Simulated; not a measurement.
# ReSe6Cs2, a composed functional: a self-consistent calculation at fixed positions

Program: an electronic-structure code (development build), plane waves with its own PAW datasets. The cell is a known structure type with other elements put in, then strained and with its atoms displaced. It was generated, and needn't be a real material.

## Input

Lengths are in Å, energies in eV and positions fractional. Keys for the starting density, mixing and convergence are left out.

```yaml
crystal:
  lattice:
    - [7.307317, -0.022692, 0.035389]
    - [-3.67331, 6.280458, -0.050059]
    - [0.027841, -0.0294, 5.794153]
  atoms:
    - { symbol: Re, position: [0.004834, 0.999472, 0.000169] }
    - { symbol: Se, position: [0.303027, 0.154162, 0.220861] }
    - { symbol: Se, position: [0.83388, 0.154107, 0.221072] }
    - { symbol: Se, position: [0.845968, 0.697062, 0.203007] }
    - { symbol: Se, position: [0.163766, 0.310511, 0.777924] }
    - { symbol: Se, position: [0.153674, 0.844643, 0.781798] }
    - { symbol: Se, position: [0.693425, 0.848459, 0.771957] }
    - { symbol: Cs, position: [0.333806, 0.667093, 0.310028] }
    - { symbol: Cs, position: [0.668815, 0.333416, 0.695069] }
kpoints:
  mp_grid: { grid: [2, 2, 2], shift: [0, 0, 0] }
magnetization:
  spin_polarized: false
scf:
  occupations: { method: fermi_dirac }
hamiltonian:
  pseudopotentials: { kind: paw }
  xc:
    exchange: pbe
    correlation: pbe
    exx: [{ coeff: 0.236, omega: 0.967 }, { coeff: 0.131 }]
basis:
  ecutwfc: 420
```

## Result

The hybrid ran on the mesh above. Its free energy and density were then corrected to a 3×3×3 mesh, by adding the change that a PBE run showed between the two meshes.

- Free energy: -55038.2826 eV per cell, -6115.3647 eV per atom (its zero depends on the PAW datasets)
- Valence electrons: 129
- k-points at the start of the run: 8
- Spin: not polarised

Electrons near each atom are the smooth valence density's integral over a sphere (radii in Å: Re 1.40, Se 1.40, Cs 1.40). The spheres may overlap, only waves up to 11 Å⁻¹ are summed, and the values aren't ionic charges.

| Atom | Electrons |
|---|---|
| Re 1 | 14.25 |
| Se 2 | 15.09 |
| Se 3 | 14.96 |
| Se 4 | 15.13 |
| Se 5 | 15.00 |
| Se 6 | 15.09 |
| Se 7 | 14.99 |
| Cs 8 | 6.70 |
| Cs 9 | 6.71 |

Long-wave Fourier components of the smooth valence density, as its integral over the cell times exp(-iG·r), in electrons:

| h k l | d, Å | Re | Im |
|---|---|---|---|
| 1 -1 0 | 6.330 | 28.6 | -0.53 |
| 1 0 0 | 6.296 | 27.5 | -0.30 |
| 0 1 0 | 6.269 | 28.9 | 0.19 |
| 0 0 1 | 5.794 | 24.4 | 0.54 |
| 1 -1 1 | 4.303 | 7.12 | -1.70 |
| 0 1 -1 | 4.277 | 26.0 | 1.72 |
| 1 0 1 | 4.270 | 27.5 | 0.40 |
| 1 0 -1 | 4.257 | 6.57 | 0.23 |
| 1 -1 -1 | 4.245 | 26.2 | -3.20 |
| 0 1 1 | 4.233 | 5.10 | 0.43 |
| 2 -1 0 | 3.654 | -5.13 | -4.19 |
| 1 -2 0 | 3.637 | -4.90 | -0.88 |
| 1 1 0 | 3.618 | -4.92 | 1.92 |
| 2 -2 0 | 3.165 | -23.9 | -1.94 |

This state isn't known to be the ground state.
